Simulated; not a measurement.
# Ba5Cd2As4O2, a composed functional: a self-consistent calculation at fixed positions

Program: an electronic-structure code (development build), plane waves with its own PAW datasets. The cell is a slab in vacuum. It was generated, and needn't be a real material.

## Input

Lengths are in Å, energies in eV and positions fractional. Keys for the starting density, mixing and convergence are left out.

```yaml
crystal:
  lattice:
    - [8.743131, 0.0, 0.0]
    - [-1.139337, 9.049541, 0.0]
    - [0.0, 0.0, 20.60023766]
  atoms:
    - { symbol: Ba, position: [0.288033, 0.377395, 0.49532022] }
    - { symbol: Ba, position: [0.591094, 0.757058, 0.4897559] }
    - { symbol: Ba, position: [0.853922, 0.464251, 0.56520423] }
    - { symbol: Ba, position: [0.017178, 0.668821, 0.43526821] }
    - { symbol: Ba, position: [0.943559, 0.074014, 0.49522163] }
    - { symbol: Cd, position: [0.292479, 0.976217, 0.5488031] }
    - { symbol: Cd, position: [0.570436, 0.154611, 0.4354717] }
    - { symbol: As, position: [0.609186, 0.103007, 0.5766649] }
    - { symbol: As, position: [0.26043, 0.033409, 0.41763986] }
    - { symbol: As, position: [0.242071, 0.677937, 0.5873834] }
    - { symbol: As, position: [0.64003, 0.448765, 0.4126166] }
    - { symbol: O, position: [0.861213, 0.774318, 0.52510409] }
    - { symbol: O, position: [0.005516, 0.370002, 0.47173636] }
kpoints:
  mp_grid: { grid: [2, 2, 1], shift: [0.5, 0.0, 0.0] }
magnetization:
  spin_polarized: false
scf:
  occupations: { method: gaussian, width: 0.0148 }
  lower_state_search: "off"
hamiltonian:
  pseudopotentials: { kind: paw }
  xc: { exchange: r2scan, correlation: pbe }
efield:
  axis: 3
  dipole_correction: true
  amplitude: 0.207
basis:
  ecutwfc: 500
```

## Result

- Free energy: -66953.6523 eV per cell, -5150.2809 eV per atom (its zero depends on the PAW datasets)
- Energy extrapolated to zero smearing: -66953.6513 eV per cell
- Valence electrons: 162
- k-points at the start of the run: 2
- Spin: not polarised

Electrons near each atom are the smooth valence density's integral over a sphere (radii in Å: Ba 1.40, Cd 1.40, As 1.40, O 0.95). The spheres may overlap, only waves up to 11 Å⁻¹ are summed, and the values aren't ionic charges.

| Atom | Electrons |
|---|---|
| Ba 1 | 7.38 |
| Ba 2 | 7.39 |
| Ba 3 | 7.35 |
| Ba 4 | 7.36 |
| Ba 5 | 7.36 |
| Cd 6 | 18.63 |
| Cd 7 | 18.63 |
| As 8 | 13.81 |
| As 9 | 13.92 |
| As 10 | 13.82 |
| As 11 | 13.88 |
| O 12 | 5.60 |
| O 13 | 5.61 |

Long-wave Fourier components of the smooth valence density, as its integral over the cell times exp(-iG·r), in electrons:

| h k l | d, Å | Re | Im |
|---|---|---|---|
| 0 0 1 | 20.600 | -147 | -3.70 |
| 0 0 2 | 10.300 | 108 | 5.95 |
| 0 1 0 | 9.050 | 21.2 | -10.3 |
| 1 0 0 | 8.675 | -20.6 | -9.27 |
| 0 1 1 | 8.285 | -32.0 | 12.3 |
| 0 1 -1 | 8.285 | -8.53 | 6.41 |
| 1 0 1 | 7.995 | 24.4 | 12.4 |
| 1 0 -1 | 7.995 | 10.4 | 3.96 |
| 0 0 3 | 6.867 | -56.3 | -5.95 |
| 0 1 2 | 6.798 | 37.6 | -12.5 |
| 0 1 -2 | 6.798 | -3.08 | -1.16 |
| 1 -1 0 | 6.694 | -36.5 | -40.3 |
| 1 0 2 | 6.635 | -21.1 | -12.5 |
| 1 0 -2 | 6.635 | 3.35 | 1.74 |

This state isn't known to be the ground state.
